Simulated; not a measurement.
# Pb2Ga4O8, a composed functional: a self-consistent calculation at fixed positions

Program: an electronic-structure code (development build), plane waves with its own PAW datasets. The cell is strained, with displaced atoms. It was generated, and needn't be a real material.

## Input

Lengths are in Å, energies in eV and positions fractional. Keys for the starting density, mixing and convergence are left out.

```yaml
crystal:
  lattice:
    - [2.840865, -0.030607, 4.555897]
    - [0.000216, 8.509331, -0.057617]
    - [-2.528346, -0.030743, 4.563908]
  atoms:
    - { symbol: Pb, position: [0.058759, 0.258606, 0.965153] }
    - { symbol: Pb, position: [0.938264, 0.756901, 0.011264] }
    - { symbol: Ga, position: [0.310047, 0.042049, 0.383187] }
    - { symbol: Ga, position: [0.645494, 0.938532, 0.681012] }
    - { symbol: Ga, position: [0.638512, 0.55667, 0.770407] }
    - { symbol: Ga, position: [0.331557, 0.449567, 0.385384] }
    - { symbol: O, position: [0.384646, 0.069431, 0.991044] }
    - { symbol: O, position: [0.381445, 0.456055, 0.981433] }
    - { symbol: O, position: [0.973085, 0.00857, 0.684607] }
    - { symbol: O, position: [0.015538, 0.491037, 0.670762] }
    - { symbol: O, position: [0.631028, 0.844783, 0.326831] }
    - { symbol: O, position: [0.669896, 0.553829, 0.331345] }
    - { symbol: O, position: [0.644617, 0.738231, 0.858708] }
    - { symbol: O, position: [0.377182, 0.2413, 0.47574] }
kpoints:
  mp_grid: { grid: [4, 2, 4], shift: [0.5, 0.5, 0.5] }
magnetization:
  spin_polarized: false
scf:
  occupations: { method: fermi_dirac }
  lower_state_search: "off"
hamiltonian:
  pseudopotentials: { kind: paw }
  xc: { exchange: rpbe, correlation: pbe }
basis:
  ecutwfc: 420
```

## Result

- Free energy: -43547.2768 eV per cell, -3110.5198 eV per atom (its zero depends on the PAW datasets)
- Energy extrapolated to zero smearing: -43547.2768 eV per cell
- Valence electrons: 128
- k-points at the start of the run: 16
- Spin: not polarised

Electrons near each atom are the smooth valence density's integral over a sphere (radii in Å: Pb 1.40, Ga 1.40, O 0.95). The spheres may overlap, only waves up to 11 Å⁻¹ are summed, and the values aren't ionic charges.

| Atom | Electrons |
|---|---|
| Pb 1 | 11.89 |
| Pb 2 | 12.53 |
| Ga 3 | 13.02 |
| Ga 4 | 12.70 |
| Ga 5 | 14.70 |
| Ga 6 | 13.43 |
| O 7 | 5.68 |
| O 8 | 5.95 |
| O 9 | 5.77 |
| O 10 | 5.84 |
| O 11 | 5.76 |
| O 12 | 5.65 |
| O 13 | 5.96 |
| O 14 | 5.75 |

Long-wave Fourier components of the smooth valence density, as the integral over the cell of the density times exp(-iG·r), in electrons:

| h k l | d, Å | Re | Im |
|---|---|---|---|
| 0 1 0 | 8.509 | -2.90 | 3.99 |
| 1 0 0 | 4.693 | -14.2 | -0.17 |
| 0 0 1 | 4.560 | 0.22 | 12.1 |
| 1 0 1 | 4.560 | -3.78 | 14.2 |
| 0 2 0 | 4.254 | 23.2 | 2.24 |
| 1 -1 0 | 4.120 | 34.8 | 1.96 |
| 1 1 0 | 4.098 | -30.8 | -4.48 |
| 1 -1 1 | 4.042 | -7.84 | 0.97 |
| 0 1 -1 | 4.031 | 2.45 | 5.65 |
| 0 1 1 | 4.007 | -11.5 | 5.69 |
| 1 1 1 | 3.997 | 7.04 | -5.27 |
| 1 -2 0 | 3.162 | -18.9 | -6.79 |
| 1 2 0 | 3.142 | -20.8 | -5.63 |
| 1 -2 1 | 3.132 | -33.5 | -4.08 |

This state isn't known to be the ground state.
